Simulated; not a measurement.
# CuCl2Ca2O2, r2SCAN: a self-consistent calculation at fixed positions

Program: an electronic-structure code (development build), plane waves with its own PAW datasets. The cell is strained, with displaced atoms. It was generated, and needn't be a real material.

## Input

Lengths are in Å, energies in eV and positions fractional. Keys for the starting density, mixing and convergence are left out.

```yaml
crystal:
  lattice:
    - [-0.020372, 3.753333, -0.009935]
    - [3.756989, -0.020372, -0.004118]
    - [1.876311, 1.885787, -7.310941]
  atoms:
    - { symbol: Cu, position: [0.511682, 0.49071, 0.991799] }
    - { symbol: Cl, position: [0.30065, 0.323496, 0.365588] }
    - { symbol: Cl, position: [0.687361, 0.676965, 0.625266] }
    - { symbol: Ca, position: [0.111213, 0.103183, 0.790049] }
    - { symbol: Ca, position: [0.900369, 0.899239, 0.208498] }
    - { symbol: O, position: [0.502201, 0.992544, 0.994664] }
    - { symbol: O, position: [0.999571, 0.506174, 0.001858] }
kpoints:
  mp_grid: { grid: [5, 5, 3], shift: [0.0, 0.5, 0.0] }
magnetization:
  spin_polarized: false
scf:
  occupations: { method: fermi_dirac }
  lower_state_search: "off"
hamiltonian:
  pseudopotentials: { kind: paw }
  xc: r2scan
basis:
  ecutwfc: 500
```

## Result

- Free energy: -13589.6343 eV per cell, -1941.3763 eV per atom (its zero depends on the PAW datasets)
- Energy extrapolated to zero smearing: -13589.6227 eV per cell
- Valence electrons: 65
- k-points at the start of the run: 38
- Spin: not polarised

Electrons near each atom are the smooth valence density's integral over a sphere (radii in Å: Cu 1.40, Cl 1.28, Ca 1.40, O 0.95). The spheres may overlap, only waves up to 11 Å⁻¹ are summed, and the values aren't ionic charges.

| Atom | Electrons |
|---|---|
| Cu 1 | 19.72 |
| Cl 2 | 6.32 |
| Cl 3 | 6.31 |
| Ca 4 | 8.53 |
| Ca 5 | 8.53 |
| O 6 | 5.79 |
| O 7 | 5.79 |

Long-wave Fourier components of the smooth valence density, as the integral over the cell of the density times exp(-iG·r), in electrons:

| h k l | d, Å | Re | Im |
|---|---|---|---|
| 0 0 1 | 7.304 | 25.4 | 0.82 |
| 0 0 2 | 3.652 | 13.8 | 1.70 |
| 0 1 1 | 3.640 | -8.48 | -1.17 |
| 1 0 1 | 3.640 | -9.24 | -0.40 |
| 0 1 0 | 3.636 | -9.13 | -0.56 |
| 1 0 0 | 3.630 | -8.43 | 0.73 |
| 1 0 2 | 2.980 | -12.0 | -0.01 |
| 0 1 2 | 2.978 | -12.3 | -1.16 |
| 0 1 -1 | 2.971 | -11.8 | -0.07 |
| 1 0 -1 | 2.965 | -12.2 | 2.33 |
| 1 -1 0 | 2.670 | 21.2 | -1.80 |
| 1 1 1 | 2.641 | 21.1 | 0.41 |
| 1 -1 1 | 2.509 | 4.78 | -1.36 |
| 1 -1 -1 | 2.506 | 3.43 | -2.38 |

This state isn't known to be the ground state.
